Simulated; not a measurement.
# Ba2Hg2Se8Ge2, r2SCAN: a self-consistent calculation at fixed positions

Program: an electronic-structure code (development build), plane waves with its own PAW datasets. The cell is a crystal's, with a point defect. It was generated, and needn't be a real material.

## Input

Lengths are in Å, energies in eV and positions fractional. Keys for the starting density, mixing and convergence are left out.

```yaml
crystal:
  lattice:
    - [-10.877955, 0.162063, 0.064667]
    - [0.060229, -5.742494, 3.425218]
    - [-0.098637, 5.60315, 3.195232]
  atoms:
    - { symbol: Ba, position: [0.01588, 0.01268, 0.989831] }
    - { symbol: Ba, position: [0.504967, 0.010242, 0.959508] }
    - { symbol: Hg, position: [0.737002, 0.603416, 0.283209] }
    - { symbol: Hg, position: [0.238613, 0.28167, 0.628722] }
    - { symbol: Se, position: [0.749147, 0.27858, 0.718305] }
    - { symbol: Ge, position: [0.252213, 0.721805, 0.270803] }
    - { symbol: Se, position: [0.430762, 0.923338, 0.473674] }
    - { symbol: Se, position: [0.570443, 0.45626, 0.937648] }
    - { symbol: Ge, position: [0.06452, 0.946694, 0.428393] }
    - { symbol: Se, position: [0.893328, 0.439844, 0.897343] }
    - { symbol: Se, position: [0.743752, 0.883729, 0.681364] }
    - { symbol: Se, position: [0.263874, 0.695735, 0.91825] }
    - { symbol: Se, position: [0.742085, 0.174867, 0.317267] }
    - { symbol: Se, position: [0.252512, 0.301288, 0.159621] }
kpoints:
  mp_grid: { grid: [2, 3, 3], shift: [0.5, 0.5, 0.0] }
magnetization:
  spin_polarized: false
scf:
  occupations: { method: methfessel_paxton, width: 0.12 }
  lower_state_search: "off"
hamiltonian:
  pseudopotentials: { kind: paw }
  xc: r2scan
basis:
  ecutwfc: 500
```

## Result

- Free energy: -92019.0031 eV per cell, -6572.7859 eV per atom (its zero depends on the PAW datasets)
- Energy extrapolated to zero smearing: -92018.9991 eV per cell
- Valence electrons: 216
- k-points at the start of the run: 9
- Spin: not polarised

Electrons near each atom are the smooth valence density's integral over a sphere (radii in Å: Ba 1.40, Hg 1.40, Se 1.40, Ge 1.40). The spheres may overlap, only waves up to 11 Å⁻¹ are summed, and the values aren't ionic charges.

| Atom | Electrons |
|---|---|
| Ba 1 | 7.37 |
| Ba 2 | 7.40 |
| Hg 3 | 18.69 |
| Hg 4 | 18.58 |
| Se 5 | 15.76 |
| Ge 6 | 13.21 |
| Se 7 | 15.06 |
| Se 8 | 15.06 |
| Ge 9 | 12.82 |
| Se 10 | 15.60 |
| Se 11 | 15.25 |
| Se 12 | 15.32 |
| Se 13 | 15.05 |
| Se 14 | 15.02 |

Long-wave Fourier components of the smooth valence density, as its integral over the cell times exp(-iG·r), in electrons:

| h k l | d, Å | Re | Im |
|---|---|---|---|
| 1 0 0 | 10.874 | -7.02 | 5.54 |
| 0 1 0 | 5.820 | -2.27 | -11.0 |
| 0 1 -1 | 5.667 | -57.5 | -0.38 |
| 0 0 1 | 5.613 | 1.21 | 0.41 |
| 2 0 0 | 5.437 | -72.5 | -1.80 |
| 1 -1 0 | 5.140 | -8.56 | -2.78 |
| 1 1 0 | 5.123 | 12.4 | -14.1 |
| 1 -1 1 | 5.087 | -18.7 | -10.4 |
| 1 0 1 | 5.040 | -13.6 | -2.30 |
| 1 1 -1 | 4.966 | 23.0 | 7.45 |
| 1 0 -1 | 4.937 | 10.5 | -1.80 |
| 2 -1 1 | 3.982 | -0.75 | -0.42 |
| 2 -1 0 | 3.981 | 29.6 | -14.6 |
| 2 1 0 | 3.965 | 22.9 | 10.4 |

This state isn't known to be the ground state.
